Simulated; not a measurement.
# WOCl4, B3LYP5: a self-consistent calculation at fixed positions

Program: an electronic-structure code (development build), plane waves with its own PAW datasets. The cell is strained, with displaced atoms. It was generated, and needn't be a real material.

## Input

Lengths are in Å, energies in eV and positions fractional. Keys for the starting density, mixing and convergence are left out.

```yaml
crystal:
  lattice:
    - [0.009028, -0.018954, 3.943994]
    - [4.208501, -4.221704, 2.001695]
    - [4.165462, 4.187693, -1.982531]
  atoms:
    - { symbol: W, position: [0.02745, 0.991394, 0.032172] }
    - { symbol: O, position: [0.538895, 0.995955, 0.001682] }
    - { symbol: Cl, position: [0.318388, 0.785599, 0.321865] }
    - { symbol: Cl, position: [0.143239, 0.672228, 0.806027] }
    - { symbol: Cl, position: [0.810778, 0.183997, 0.674207] }
    - { symbol: Cl, position: [0.982899, 0.330265, 0.175826] }
kpoints:
  mp_grid: { grid: [4, 2, 2], shift: [0, 0, 0] }
magnetization:
  spin_polarized: false
scf:
  occupations: { method: fermi_dirac }
hamiltonian:
  pseudopotentials: { kind: paw }
  xc: b3lyp5
basis:
  ecutwfc: 420
```

## Result

The hybrid ran on the mesh above. Its free energy and density were then corrected to a 5×3×3 mesh, by adding the change that a BLYP run showed between the two meshes.

- Free energy: -15294.0854 eV per cell, -2549.0142 eV per atom (its zero depends on the PAW datasets)
- Valence electrons: 48
- k-points at the start of the run: 12
- Spin: not polarised

Electrons near each atom are the smooth valence density's integral over a sphere (radii in Å: W 1.40, O 0.95, Cl 1.28). The spheres may overlap, only waves up to 11 Å⁻¹ are summed, and the values aren't ionic charges.

| Atom | Electrons |
|---|---|
| W 1 | 12.83 |
| O 2 | 5.74 |
| Cl 3 | 6.37 |
| Cl 4 | 6.25 |
| Cl 5 | 6.23 |
| Cl 6 | 6.30 |

Long-wave Fourier components of the smooth valence density, as the integral over the cell of the density times exp(-iG·r), in electrons:

| h k l | d, Å | Re | Im |
|---|---|---|---|
| 0 1 0 | 5.951 | 15.0 | 1.05 |
| 0 0 1 | 5.903 | 16.0 | -1.88 |
| 0 1 -1 | 4.195 | 10.6 | 1.51 |
| 0 1 1 | 4.187 | 11.5 | -0.97 |
| 1 1 -1 | 3.582 | 9.69 | -1.49 |
| 1 1 0 | 3.574 | 11.3 | -2.33 |
| 1 0 -1 | 3.562 | 9.93 | -1.46 |
| 1 0 0 | 3.556 | 10.3 | -2.98 |
| 0 2 0 | 2.975 | 2.03 | -0.02 |
| 0 0 2 | 2.951 | 1.96 | -3.56 |
| 1 2 -1 | 2.737 | -7.72 | 5.10 |
| 1 2 0 | 2.732 | 0.91 | 1.79 |
| 1 1 -2 | 2.722 | 0.95 | 2.26 |
| 1 0 -2 | 2.712 | -7.04 | 7.08 |

This state isn't known to be the ground state.
